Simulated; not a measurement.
# Sn2Zn2As4, a composed functional: a self-consistent calculation at fixed positions

Program: an electronic-structure code (development build), plane waves with its own PAW datasets. The cell is a known structure type with other elements put in, at an estimated volume. It was generated, and needn't be a real material.

## Input

Lengths are in Å, energies in eV and positions fractional. Keys for the starting density, mixing and convergence are left out.

```yaml
crystal:
  lattice:
    - [0.0, 5.806845, 0.0]
    - [5.806845, 0.0, 0.0]
    - [2.903423, 2.903423, -5.721763]
  atoms:
    - { symbol: Sn, position: [0.5, 0.5, 0.0] }
    - { symbol: Sn, position: [0.25, 0.75, 0.5] }
    - { symbol: Zn, position: [0.0, 0.0, 0.0] }
    - { symbol: Zn, position: [0.75, 0.25, 0.5] }
    - { symbol: As, position: [0.375, 0.389, 0.75] }
    - { symbol: As, position: [0.611, 0.125, 0.25] }
    - { symbol: As, position: [0.875, 0.861, 0.75] }
    - { symbol: As, position: [0.139, 0.625, 0.25] }
kpoints:
  mp_grid: { grid: [4, 4, 3], shift: [0.5, 0.5, 0.5] }
magnetization:
  spin_polarized: false
scf:
  occupations: { method: fermi_dirac }
  lower_state_search: "off"
hamiltonian:
  pseudopotentials: { kind: paw }
  xc: { exchange: { slater: 0.41, b88: 0.59 }, correlation: pbe }
basis:
  ecutwfc: 420
```

## Result

- Free energy: -37722.6634 eV per cell, -4715.3329 eV per atom (its zero depends on the PAW datasets)
- Energy extrapolated to zero smearing: -37722.6632 eV per cell
- Valence electrons: 112
- k-points at the start of the run: 16
- Spin: not polarised

Electrons near each atom are the smooth valence density's integral over a sphere (radii in Å: Sn 1.40, Zn 1.40, As 1.40). The spheres may overlap, only waves up to 11 Å⁻¹ are summed, and the values aren't ionic charges.

| Atom | Electrons |
|---|---|
| Sn 1 | 12.56 |
| Sn 2 | 12.56 |
| Zn 3 | 11.20 |
| Zn 4 | 11.20 |
| As 5 | 14.26 |
| As 6 | 14.26 |
| As 7 | 14.26 |
| As 8 | 14.26 |

Long-wave Fourier components of the smooth valence density, as its integral over the cell times exp(-iG·r), in electrons:

| h k l | d, Å | Re | Im |
|---|---|---|---|
| 0 1 0 | 5.178 | -2.42 | 2.42 |
| 0 1 1 | 5.178 | -2.42 | -2.42 |
| 1 0 0 | 5.178 | -2.42 | -2.42 |
| 1 0 1 | 5.178 | -2.42 | 2.42 |
| 1 1 0 | 3.336 | 35.5 | 42.9 |
| 1 1 2 | 3.336 | 35.5 | -42.9 |
| 1 -1 1 | 3.336 | 35.4 | 42.9 |
| 1 -1 -1 | 3.336 | 35.4 | -42.9 |
| 0 1 2 | 3.188 | 1.50 | -1.50 |
| 0 1 -1 | 3.188 | 1.50 | 1.50 |
| 1 0 2 | 3.188 | 1.50 | 1.50 |
| 1 0 -1 | 3.188 | 1.50 | -1.50 |
| 0 2 1 | 2.903 | -6.75 | 0.00 |
| 2 0 1 | 2.903 | -6.75 | 0.00 |

This state isn't known to be the ground state.
